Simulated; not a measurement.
# Ge4Nd4Co4, a composed functional: a self-consistent calculation at fixed positions

Program: an electronic-structure code (development build), plane waves with its own PAW datasets. The cell is a slab in vacuum. It was generated, and needn't be a real material.

## Input

Lengths are in Å, energies in eV and positions fractional. Keys for the starting density, mixing and convergence are left out.

```yaml
crystal:
  lattice:
    - [3.977822, 0.0, 0.0]
    - [0.173519, -6.52898, 0.0]
    - [0.0, 0.0, 19.24701]
  atoms:
    - { symbol: Ge, position: [0.042657, 0.840602, 0.059088] }
    - { symbol: Ge, position: [0.978573, 0.822302, 0.282799] }
    - { symbol: Ge, position: [0.494762, 0.215023, 0.150324] }
    - { symbol: Ge, position: [0.48239, 0.234455, 0.369702] }
    - { symbol: Nd, position: [0.958552, 0.359247, 0.062176] }
    - { symbol: Nd, position: [0.018665, 0.325131, 0.256779] }
    - { symbol: Nd, position: [0.467699, 0.678292, 0.162603] }
    - { symbol: Nd, position: [0.474516, 0.712944, 0.36363] }
    - { symbol: Co, position: [0.985519, 0.032605, 0.161776] }
    - { symbol: Co, position: [0.016603, 0.021676, 0.365461] }
    - { symbol: Co, position: [0.5357, 0.991042, 0.055708] }
    - { symbol: Co, position: [0.495985, 0.99549, 0.258868] }
kpoints:
  mp_grid: { grid: [5, 3, 1], shift: [0.5, 0.0, 0.0] }
magnetization:
  spin_polarized: false
scf:
  occupations: { method: fermi_dirac, width: 0.018 }
  lower_state_search: "off"
hamiltonian:
  pseudopotentials: { kind: paw }
  xc: { exchange: { slater: 0.4, rpbe: 0.6 }, correlation: pbe }
basis:
  ecutwfc: 420
```

## Result

- Free energy: -66311.1864 eV per cell, -5525.9322 eV per atom (its zero depends on the PAW datasets)
- Energy extrapolated to zero smearing: -66311.1295 eV per cell
- Valence electrons: 180
- k-points at the start of the run: 8
- Spin: not polarised

Electrons near each atom are the smooth valence density's integral over a sphere (radii in Å: Ge 1.40, Nd 1.40, Co 1.39). The spheres may overlap, only waves up to 11 Å⁻¹ are summed, and the values aren't ionic charges.

| Atom | Electrons |
|---|---|
| Ge 1 | 13.34 |
| Ge 2 | 13.80 |
| Ge 3 | 13.54 |
| Ge 4 | 12.96 |
| Nd 5 | 11.63 |
| Nd 6 | 11.70 |
| Nd 7 | 11.67 |
| Nd 8 | 11.77 |
| Co 9 | 17.03 |
| Co 10 | 17.04 |
| Co 11 | 16.90 |
| Co 12 | 17.02 |

Long-wave Fourier components of the smooth valence density, as the integral over the cell of the density times exp(-iG·r), in electrons:

| h k l | d, Å | Re | Im |
|---|---|---|---|
| 0 0 1 | 19.247 | 31.6 | -130 |
| 0 0 2 | 9.623 | -32.0 | -16.9 |
| 0 1 0 | 6.529 | 59.3 | -4.57 |
| 0 0 3 | 6.416 | 22.6 | -27.8 |
| 0 1 1 | 6.183 | 6.16 | -42.6 |
| 0 1 -1 | 6.183 | 14.6 | 42.9 |
| 0 1 2 | 5.403 | -13.9 | -2.29 |
| 0 1 -2 | 5.403 | -6.61 | 5.61 |
| 0 0 4 | 4.812 | -24.5 | -31.5 |
| 0 1 3 | 4.576 | 6.72 | 1.68 |
| 0 1 -3 | 4.576 | 15.6 | 17.7 |
| 1 0 0 | 3.976 | -0.26 | -2.41 |
| 1 0 1 | 3.894 | 0.15 | 4.86 |
| 1 0 -1 | 3.894 | 5.73 | 3.67 |

This state isn't known to be the ground state. Spin polarisation was switched off, and a magnetic state may lie much lower.
